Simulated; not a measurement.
# KYbSe2, r2SCAN: a self-consistent calculation at fixed positions

Program: an electronic-structure code (development build), plane waves with its own PAW datasets. The cell is strained, with displaced atoms. It was generated, and needn't be a real material.

## Input

Lengths are in Å, energies in eV and positions fractional. Keys for the starting density, mixing and convergence are left out.

```yaml
crystal:
  lattice:
    - [1.97921, 3.514088, 0.01668]
    - [-2.203293, 3.643462, 0.020826]
    - [-2.136227, 1.29746, 7.536892]
  atoms:
    - { symbol: K, position: [0.478916, 0.041292, 0.505448] }
    - { symbol: Yb, position: [0.975004, 0.909256, 0.983183] }
    - { symbol: Se, position: [0.289155, 0.454454, 0.819951] }
    - { symbol: Se, position: [0.731493, 0.572664, 0.222939] }
kpoints:
  mp_grid: { grid: [5, 5, 3], shift: [0.0, 0.5, 0.5] }
magnetization:
  spin_polarized: true
scf:
  occupations: { method: gaussian, width: 0.0542 }
hamiltonian:
  pseudopotentials: { kind: paw }
  xc: r2scan
basis:
  ecutwfc: 500
```

## Result

- Free energy: -26310.6218 eV per cell, -6577.6554 eV per atom (its zero depends on the PAW datasets)
- Energy extrapolated to zero smearing: -26310.6184 eV per cell
- Valence electrons: 65
- k-points at the start of the run: 38
- Spin: collinear
- Total spin moment of the cell: about 1.0 μB

Electrons near each atom are the smooth valence density's integral over a sphere (radii in Å: K 1.40, Yb 1.40, Se 1.40). The spheres may overlap, only waves up to 11 Å⁻¹ are summed, and the values aren't ionic charges. The spin moments are the program's own, from other spheres that don't overlap.

| Atom | Electrons | Spin moment, μB |
|---|---|---|
| K 1 | 7.85 | 0.00 |
| Yb 2 | 22.14 | 0.73 |
| Se 3 | 15.32 | 0.03 |
| Se 4 | 15.14 | 0.12 |

Long-wave Fourier components of the smooth valence density, as the integral over the cell of the density times exp(-iG·r), in electrons:

| h k l | d, Å | Re | Im |
|---|---|---|---|
| 0 0 1 | 7.528 | 23.0 | 1.34 |
| 0 0 2 | 3.764 | 4.10 | 8.90 |
| 0 1 1 | 3.663 | 10.0 | 12.7 |
| 1 1 0 | 3.524 | 3.02 | 13.3 |
| 0 1 0 | 3.516 | -1.93 | 10.1 |
| 1 0 0 | 3.472 | 7.46 | 2.27 |
| 1 1 1 | 3.417 | -5.31 | 18.8 |
| 1 0 -1 | 3.350 | -0.47 | 0.20 |
| 0 1 2 | 3.109 | 37.2 | 2.47 |
| 1 1 -1 | 3.005 | 37.6 | 8.77 |
| 1 0 1 | 2.987 | 39.7 | 0.86 |
| 0 1 -1 | 2.856 | -3.79 | 7.60 |
| 1 1 2 | 2.817 | -3.19 | 17.2 |
| 1 0 -2 | 2.767 | 2.46 | -3.51 |

This state isn't known to be the ground state.
